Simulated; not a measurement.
# Rh4Tl2, PBE with spin-orbit coupling: a self-consistent calculation at fixed positions

Program: an electronic-structure code (development build), plane waves with its own PAW datasets. The cell is a known structure type with other elements put in, at an estimated volume. It was generated, and needn't be a real material.

## Input

Lengths are in Å, energies in eV and positions fractional. Keys for the starting density, mixing and convergence are left out.

```yaml
crystal:
  lattice:
    - [0.0, 3.704519, 3.704519]
    - [3.704519, 0.0, 3.704519]
    - [3.704519, 3.704519, 0.0]
  atoms:
    - { symbol: Rh, position: [0.625, 0.625, 0.625] }
    - { symbol: Rh, position: [0.125, 0.625, 0.625] }
    - { symbol: Rh, position: [0.625, 0.625, 0.125] }
    - { symbol: Rh, position: [0.625, 0.125, 0.625] }
    - { symbol: Tl, position: [0.0, 0.0, 0.0] }
    - { symbol: Tl, position: [0.25, 0.25, 0.25] }
kpoints:
  mp_grid: { grid: [4, 4, 4], shift: [0.0, 0.0, 0.0] }
magnetization:
  noncollinear: true
  spin_orbit: true
scf:
  occupations: { method: fermi_dirac }
hamiltonian:
  pseudopotentials: { kind: paw_fr }
  xc: pbe
basis:
  ecutwfc: 420
```

## Result

- Free energy: -48576.8025 eV per cell, -8096.1338 eV per atom (its zero depends on the PAW datasets)
- Energy extrapolated to zero smearing: -48576.6720 eV per cell
- Valence electrons: 94
- k-points at the start of the run: 8
- Spin: spinor wavefunctions, with every site's spin moment under 0.01 μB

Electrons near each atom are the smooth valence density's integral over a sphere (radii in Å: Rh 1.40, Tl 1.40). The spheres may overlap, only waves up to 11 Å⁻¹ are summed, and the values aren't ionic charges.

| Atom | Electrons |
|---|---|
| Rh 1 | 16.35 |
| Rh 2 | 16.35 |
| Rh 3 | 16.35 |
| Rh 4 | 16.35 |
| Tl 5 | 11.34 |
| Tl 6 | 11.34 |

Long-wave Fourier components of the smooth valence density, as its integral over the cell times exp(-iG·r), in electrons:

| h k l | d, Å | Re | Im |
|---|---|---|---|
| 0 0 1 | 4.278 | -9.64 | 9.64 |
| 0 1 0 | 4.278 | -9.64 | 9.64 |
| 1 0 0 | 4.278 | -9.64 | 9.64 |
| 1 1 1 | 4.278 | -9.64 | -9.64 |
| 0 1 -1 | 2.619 | 11.7 | 0.00 |
| 1 0 -1 | 2.619 | 11.7 | 0.00 |
| 1 1 2 | 2.619 | 11.7 | 0.00 |
| 1 -1 0 | 2.619 | 11.7 | 0.00 |
| 1 2 1 | 2.619 | 11.7 | 0.00 |
| 2 1 1 | 2.619 | 11.7 | 0.00 |
| 0 1 2 | 2.234 | 15.7 | 15.7 |
| 0 2 1 | 2.234 | 15.7 | 15.7 |
| 1 0 2 | 2.234 | 15.7 | 15.7 |
| 1 1 -1 | 2.234 | 15.7 | -15.7 |

This state isn't known to be the ground state.
